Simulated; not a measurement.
# K4O6Pb4, PBE: a self-consistent calculation at fixed positions

Program: an electronic-structure code (development build), plane waves with its own PAW datasets. The cell is a slab in vacuum. It was generated, and needn't be a real material.

## Input

Lengths are in Å, energies in eV and positions fractional. Keys for the starting density, mixing and convergence are left out.

```yaml
crystal:
  lattice:
    - [7.105935, 0.0, 0.0]
    - [-2.29658, -7.07677, 0.0]
    - [0.0, 0.0, 16.117997]
  atoms:
    - { symbol: K, position: [0.404631, 0.573074, 0.345704] }
    - { symbol: K, position: [0.112369, 0.797984, 0.142397] }
    - { symbol: K, position: [0.692542, 0.332069, 0.121598] }
    - { symbol: K, position: [0.86238, 0.985755, 0.324987] }
    - { symbol: O, position: [0.098016, 0.47015, 0.038134] }
    - { symbol: O, position: [0.735293, 0.643161, 0.230627] }
    - { symbol: O, position: [0.314935, 0.167323, 0.05989] }
    - { symbol: O, position: [0.78418, 0.706562, 0.031994] }
    - { symbol: O, position: [0.885119, 0.063967, 0.151463] }
    - { symbol: O, position: [0.149516, 0.774632, 0.312772] }
    - { symbol: Pb, position: [0.155, 0.297533, 0.150704] }
    - { symbol: Pb, position: [0.648251, 0.804602, 0.140406] }
    - { symbol: Pb, position: [0.383572, 0.031377, 0.323831] }
    - { symbol: Pb, position: [0.8735, 0.534633, 0.326645] }
kpoints:
  mp_grid: { grid: [3, 3, 1], shift: [0.5, 0.5, 0.0] }
magnetization:
  spin_polarized: false
scf:
  occupations: { method: fermi_dirac }
  lower_state_search: "off"
hamiltonian:
  pseudopotentials: { kind: paw }
  xc: pbe
basis:
  ecutwfc: 420
```

## Result

- Free energy: -57173.2592 eV per cell, -4083.8042 eV per atom (its zero depends on the PAW datasets)
- Energy extrapolated to zero smearing: -57173.0043 eV per cell
- Valence electrons: 128
- k-points at the start of the run: 5
- Spin: not polarised

Electrons near each atom are the smooth valence density's integral over a sphere (radii in Å: K 1.40, O 0.95, Pb 1.40). The spheres may overlap, only waves up to 11 Å⁻¹ are summed, and the values aren't ionic charges.

| Atom | Electrons |
|---|---|
| K 1 | 7.84 |
| K 2 | 7.86 |
| K 3 | 7.84 |
| K 4 | 7.86 |
| O 5 | 5.30 |
| O 6 | 5.65 |
| O 7 | 5.36 |
| O 8 | 5.35 |
| O 9 | 5.61 |
| O 10 | 5.60 |
| Pb 11 | 12.00 |
| Pb 12 | 12.12 |
| Pb 13 | 12.02 |
| Pb 14 | 12.06 |

Long-wave Fourier components of the smooth valence density, as its integral over the cell times exp(-iG·r), in electrons:

| h k l | d, Å | Re | Im |
|---|---|---|---|
| 0 0 1 | 16.118 | 26.7 | -94.5 |
| 0 0 2 | 8.059 | -27.0 | -17.4 |
| 0 1 0 | 7.077 | -1.89 | 12.3 |
| 1 0 0 | 6.759 | 11.8 | 5.82 |
| 0 1 1 | 6.480 | 8.62 | -7.08 |
| 0 1 -1 | 6.480 | -13.3 | -3.54 |
| 1 0 1 | 6.233 | 12.6 | -4.13 |
| 1 0 -1 | 6.233 | 1.98 | 11.7 |
| 1 -1 0 | 5.877 | 9.55 | -6.56 |
| 1 -1 1 | 5.522 | 6.92 | 1.20 |
| 1 -1 -1 | 5.522 | 17.5 | 12.3 |
| 0 0 3 | 5.373 | 13.8 | -20.0 |
| 0 1 2 | 5.318 | -15.4 | -10.6 |
| 0 1 -2 | 5.318 | 3.95 | -7.16 |

This state isn't known to be the ground state.
